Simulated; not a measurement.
# B2Co3Zr, a composed functional: a self-consistent calculation at fixed positions

Program: an electronic-structure code (development build), plane waves with its own PAW datasets. The cell is a known structure type with other elements put in, at an estimated volume. It was generated, and needn't be a real material.

## Input

Lengths are in Å, energies in eV and positions fractional. Keys for the starting density, mixing and convergence are left out.

```yaml
crystal:
  lattice:
    - [2.351046, 4.072129, 0.0]
    - [-2.351046, 4.072129, 0.0]
    - [0.0, 0.0, 2.949494]
  atoms:
    - { symbol: B, position: [0.3333, 0.3334, 0.0] }
    - { symbol: B, position: [0.6666, 0.6667, 0.0] }
    - { symbol: Co, position: [0.5, 0.5, 0.5] }
    - { symbol: Co, position: [0.5, 0.0, 0.5] }
    - { symbol: Co, position: [0.0, 0.5, 0.5] }
    - { symbol: Zr, position: [0.0, 0.0, 0.0] }
kpoints:
  mp_grid: { grid: [3, 3, 4], shift: [0, 0, 0] }
magnetization:
  spin_polarized: false
scf:
  occupations: { method: cold, width: 0.0659 }
hamiltonian:
  pseudopotentials: { kind: paw }
  xc: { exchange: pbesol, correlation: pbesol, exx: { coeff: 0.325 } }
basis:
  ecutwfc: 420
```

## Result

The hybrid ran on the mesh above. Its free energy and density were then corrected to a 5×5×6 mesh, by adding the change that a PBEsol run showed between the two meshes.

- Free energy: -19770.0167 eV per cell, -3295.0028 eV per atom (its zero depends on the PAW datasets)
- Valence electrons: 69
- k-points at the start of the run: 12
- Spin: not polarised

Electrons near each atom are the smooth valence density's integral over a sphere (radii in Å: B 1.15, Co 1.39, Zr 1.40). The spheres may overlap, only waves up to 11 Å⁻¹ are summed, and the values aren't ionic charges.

| Atom | Electrons |
|---|---|
| B 1 | 3.32 |
| B 2 | 3.32 |
| Co 3 | 17.99 |
| Co 4 | 17.99 |
| Co 5 | 17.99 |
| Zr 6 | 10.14 |

Long-wave Fourier components of the smooth valence density, as its integral over the cell times exp(-iG·r), in electrons:

| h k l | d, Å | Re | Im |
|---|---|---|---|
| 0 1 0 | 4.072 | -8.45 | 0.00 |
| 1 0 0 | 4.072 | -8.45 | 0.00 |
| 1 1 0 | 4.072 | -8.44 | 0.00 |
| 0 0 1 | 2.950 | -29.3 | 0.00 |
| 0 1 1 | 2.389 | 14.4 | 0.00 |
| 0 1 -1 | 2.389 | 14.4 | 0.00 |
| 1 0 1 | 2.389 | 14.4 | 0.00 |
| 1 0 -1 | 2.389 | 14.4 | 0.00 |
| 1 1 1 | 2.389 | 14.4 | 0.00 |
| 1 1 -1 | 2.389 | 14.4 | 0.00 |
| 1 -1 0 | 2.351 | -5.16 | 0.00 |
| 1 2 0 | 2.351 | -5.16 | 0.00 |
| 2 1 0 | 2.351 | -5.16 | 0.00 |
| 0 2 0 | 2.036 | 31.8 | 0.00 |

This state isn't known to be the ground state.
